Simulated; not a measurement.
# Ir2O6Bi2, r2SCAN +U: a self-consistent calculation at fixed positions

Program: an electronic-structure code (development build), plane waves with its own PAW datasets. The cell is a known structure type with other elements put in, at an estimated volume. It was generated, and needn't be a real material.

## Input

Lengths are in Å, energies in eV and positions fractional. Keys for the starting density, mixing and convergence are left out.

```yaml
crystal:
  lattice:
    - [4.12890153, 0.0, 0.0]
    - [0.0, 4.12890153, 0.0]
    - [0.0, 0.0, 8.25780305]
  atoms:
    - { symbol: Ir, position: [0.0, 0.0, 0.0], spin: 4.0 }
    - { symbol: Ir, position: [0.0, 0.0, 0.5], spin: -4.0 }
    - { symbol: O, position: [0.5, 0.0, 0.0] }
    - { symbol: O, position: [0.5, 0.0, 0.5] }
    - { symbol: O, position: [0.0, 0.5, 0.0] }
    - { symbol: O, position: [0.0, 0.5, 0.5] }
    - { symbol: O, position: [0.0, 0.0, 0.25] }
    - { symbol: O, position: [0.0, 0.0, 0.75] }
    - { symbol: Bi, position: [0.5, 0.5, 0.25] }
    - { symbol: Bi, position: [0.5, 0.5, 0.75] }
kpoints:
  mp_grid: { grid: [4, 4, 2], shift: [0.5, 0.5, 0.0] }
magnetization:
  spin_polarized: true
scf:
  occupations: { method: fermi_dirac, width: 0.0142 }
hamiltonian:
  pseudopotentials: { kind: paw }
  xc: r2scan
  hubbard:
    projectors: all-electron-ortho-atomic
    sites: [{ species: Ir, l: d, u_eff: 1.97 }]
basis:
  ecutwfc: 500
```

## Result

- Free energy: -52117.7878 eV per cell, -5211.7788 eV per atom (its zero depends on the PAW datasets)
- Energy extrapolated to zero smearing: -52117.7877 eV per cell
- Valence electrons: 100
- k-points at the start of the run: 16 (the crystal's symmetry wasn't imposed)
- Spin: collinear, with every site's spin moment under 0.01 μB

Electrons near each atom are the smooth valence density's integral over a sphere (radii in Å: Ir 1.40, O 0.95, Bi 1.40). The spheres may overlap, only waves up to 11 Å⁻¹ are summed, and the values aren't ionic charges.

| Atom | Electrons |
|---|---|
| Ir 1 | 16.14 |
| Ir 2 | 16.14 |
| O 3 | 5.63 |
| O 4 | 5.63 |
| O 5 | 5.63 |
| O 6 | 5.63 |
| O 7 | 5.64 |
| O 8 | 5.64 |
| Bi 9 | 12.28 |
| Bi 10 | 12.28 |

Long-wave Fourier components of the smooth valence density, as its integral over the cell times exp(-iG·r), in electrons:

| h k l | d, Å | Re | Im |
|---|---|---|---|
| 0 1 0 | 4.129 | 15.1 | 0.00 |
| 1 0 0 | 4.129 | 15.1 | 0.00 |
| 0 0 2 | 4.129 | 15.1 | 0.00 |
| 1 1 0 | 2.920 | 25.4 | 0.00 |
| 1 -1 0 | 2.920 | 25.4 | 0.00 |
| 0 1 2 | 2.920 | 25.4 | 0.00 |
| 0 1 -2 | 2.920 | 25.4 | 0.00 |
| 1 0 2 | 2.920 | 25.4 | 0.00 |
| 1 0 -2 | 2.920 | 25.4 | 0.00 |
| 1 1 2 | 2.384 | -18.8 | 0.00 |
| 1 1 -2 | 2.384 | -18.8 | 0.00 |
| 1 -1 2 | 2.384 | -18.8 | 0.00 |
| 1 -1 -2 | 2.384 | -18.8 | 0.00 |
| 0 2 0 | 2.064 | 40.2 | 0.00 |

This state isn't known to be the ground state.
